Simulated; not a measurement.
# IrO6Ba2P, PBE: a self-consistent calculation at fixed positions

Program: an electronic-structure code (development build), plane waves with its own PAW datasets. The cell is a known structure type with other elements put in, at an estimated volume. It was generated, and needn't be a real material.

## Input

Lengths are in Å, energies in eV and positions fractional. Keys for the starting density, mixing and convergence are left out.

```yaml
crystal:
  lattice:
    - [0.0, 4.139436, 4.139436]
    - [4.139436, 0.0, 4.139436]
    - [4.139436, 4.139436, 0.0]
  atoms:
    - { symbol: Ir, position: [0.5, 0.5, 0.5] }
    - { symbol: O, position: [0.7326, 0.2674, 0.2674] }
    - { symbol: O, position: [0.2674, 0.7326, 0.2674] }
    - { symbol: O, position: [0.2674, 0.7326, 0.7326] }
    - { symbol: O, position: [0.7326, 0.2674, 0.7326] }
    - { symbol: O, position: [0.2674, 0.2674, 0.7326] }
    - { symbol: O, position: [0.7326, 0.7326, 0.2674] }
    - { symbol: Ba, position: [0.25, 0.25, 0.25] }
    - { symbol: Ba, position: [0.75, 0.75, 0.75] }
    - { symbol: P, position: [0.0, 0.0, 0.0] }
kpoints:
  mp_grid: { grid: [4, 4, 4], shift: [0.0, 0.0, 0.0] }
magnetization:
  spin_polarized: false
scf:
  occupations: { method: fermi_dirac, width: 0.0101 }
  lower_state_search: "off"
hamiltonian:
  pseudopotentials: { kind: paw }
  xc: pbe
basis:
  ecutwfc: 420
```

## Result

- Free energy: -27994.6620 eV per cell, -2799.4662 eV per atom (its zero depends on the PAW datasets)
- Energy extrapolated to zero smearing: -27994.6573 eV per cell
- Valence electrons: 78
- k-points at the start of the run: 8
- Spin: not polarised

Electrons near each atom are the smooth valence density's integral over a sphere (radii in Å: Ir 1.40, O 0.95, Ba 1.40, P 1.39). The spheres may overlap, only waves up to 11 Å⁻¹ are summed, and the values aren't ionic charges.

| Atom | Electrons |
|---|---|
| Ir 1 | 16.98 |
| O 2 | 5.66 |
| O 3 | 5.66 |
| O 4 | 5.66 |
| O 5 | 5.66 |
| O 6 | 5.66 |
| O 7 | 5.66 |
| Ba 8 | 7.37 |
| Ba 9 | 7.37 |
| P 10 | 3.95 |

Long-wave Fourier components of the smooth valence density, as its integral over the cell times exp(-iG·r), in electrons:

| h k l | d, Å | Re | Im |
|---|---|---|---|
| 0 0 1 | 4.780 | -13.7 | 0.00 |
| 0 1 0 | 4.780 | -13.7 | 0.00 |
| 1 0 0 | 4.780 | -13.7 | 0.00 |
| 1 1 1 | 4.780 | -13.7 | 0.00 |
| 0 1 1 | 4.139 | 14.7 | 0.00 |
| 1 0 1 | 4.139 | 14.7 | 0.00 |
| 1 1 0 | 4.139 | 14.7 | 0.00 |
| 1 2 1 | 2.927 | 9.00 | 0.00 |
| 2 1 1 | 2.927 | 9.00 | 0.00 |
| 0 1 -1 | 2.927 | 9.00 | 0.00 |
| 1 0 -1 | 2.927 | 9.00 | 0.00 |
| 1 1 2 | 2.927 | 9.00 | 0.00 |
| 1 -1 0 | 2.927 | 9.00 | 0.00 |
| 0 1 2 | 2.496 | -6.25 | 0.00 |

This state isn't known to be the ground state.
